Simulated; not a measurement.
# Nd2Pd2P2, PBE: a self-consistent calculation at fixed positions

Program: an electronic-structure code (development build), plane waves with its own PAW datasets. The cell is strained, with displaced atoms. It was generated, and needn't be a real material.

## Input

Lengths are in Å, energies in eV and positions fractional. Keys for the starting density, mixing and convergence are left out.

```yaml
crystal:
  lattice:
    - [2.098072, 3.712316, 0.009921]
    - [-2.11302, 3.720946, 0.012464]
    - [-0.004628, 0.023516, 7.734853]
  atoms:
    - { symbol: Nd, position: [0.009319, 0.995569, 0.513057], spin: 3.0 }
    - { symbol: Nd, position: [0.007973, 0.970368, 0.014466], spin: 3.0 }
    - { symbol: Pd, position: [0.679458, 0.663907, 0.73585], spin: 1.0 }
    - { symbol: Pd, position: [0.311015, 0.342617, 0.25127], spin: 1.0 }
    - { symbol: P, position: [0.29606, 0.362495, 0.748551] }
    - { symbol: P, position: [0.671891, 0.662958, 0.261204] }
kpoints:
  mp_grid: { grid: [5, 5, 3], shift: [0.0, 0.5, 0.5] }
magnetization:
  spin_polarized: true
scf:
  occupations: { method: fermi_dirac }
hamiltonian:
  pseudopotentials: { kind: paw }
  xc: pbe
basis:
  ecutwfc: 420
```

## Result

- Free energy: -30126.1769 eV per cell, -5021.0295 eV per atom (its zero depends on the PAW datasets)
- Energy extrapolated to zero smearing: -30126.0967 eV per cell
- Valence electrons: 74
- k-points at the start of the run: 38
- Spin: collinear
- Total spin moment of the cell: about 6.4 μB

Electrons near each atom are the smooth valence density's integral over a sphere (radii in Å: Nd 1.40, Pd 1.40, P 1.39). The spheres may overlap, only waves up to 11 Å⁻¹ are summed, and the values aren't ionic charges. The spin moments are the program's own, from other spheres that don't overlap.

| Atom | Electrons | Spin moment, μB |
|---|---|---|
| Nd 1 | 11.57 | 3.14 |
| Nd 2 | 11.52 | 3.18 |
| Pd 3 | 17.54 | -0.04 |
| Pd 4 | 17.52 | -0.05 |
| P 5 | 4.78 | -0.04 |
| P 6 | 4.73 | -0.04 |

Long-wave Fourier components of the smooth valence density, as its integral over the cell times exp(-iG·r), in electrons:

| h k l | d, Å | Re | Im |
|---|---|---|---|
| 0 0 1 | 7.735 | -1.99 | -0.16 |
| 0 0 2 | 3.867 | -15.8 | -4.86 |
| 1 1 0 | 3.717 | -1.47 | 0.68 |
| 0 1 0 | 3.670 | -1.11 | 2.30 |
| 1 0 0 | 3.658 | 3.61 | -1.43 |
| 1 1 1 | 3.358 | 17.8 | 2.30 |
| 1 1 -1 | 3.342 | -16.4 | 2.14 |
| 0 1 1 | 3.321 | -16.9 | 0.28 |
| 0 1 -1 | 3.311 | 18.1 | 0.05 |
| 1 0 1 | 3.309 | -18.3 | -1.30 |
| 1 0 -1 | 3.304 | 19.4 | -0.66 |
| 1 1 2 | 2.688 | 22.9 | -0.51 |
| 1 1 -2 | 2.672 | 25.5 | 1.63 |
| 0 1 2 | 2.668 | 25.3 | -0.17 |

This state isn't known to be the ground state. An open f shell has many self-consistent states, and a run often ends in a higher one.
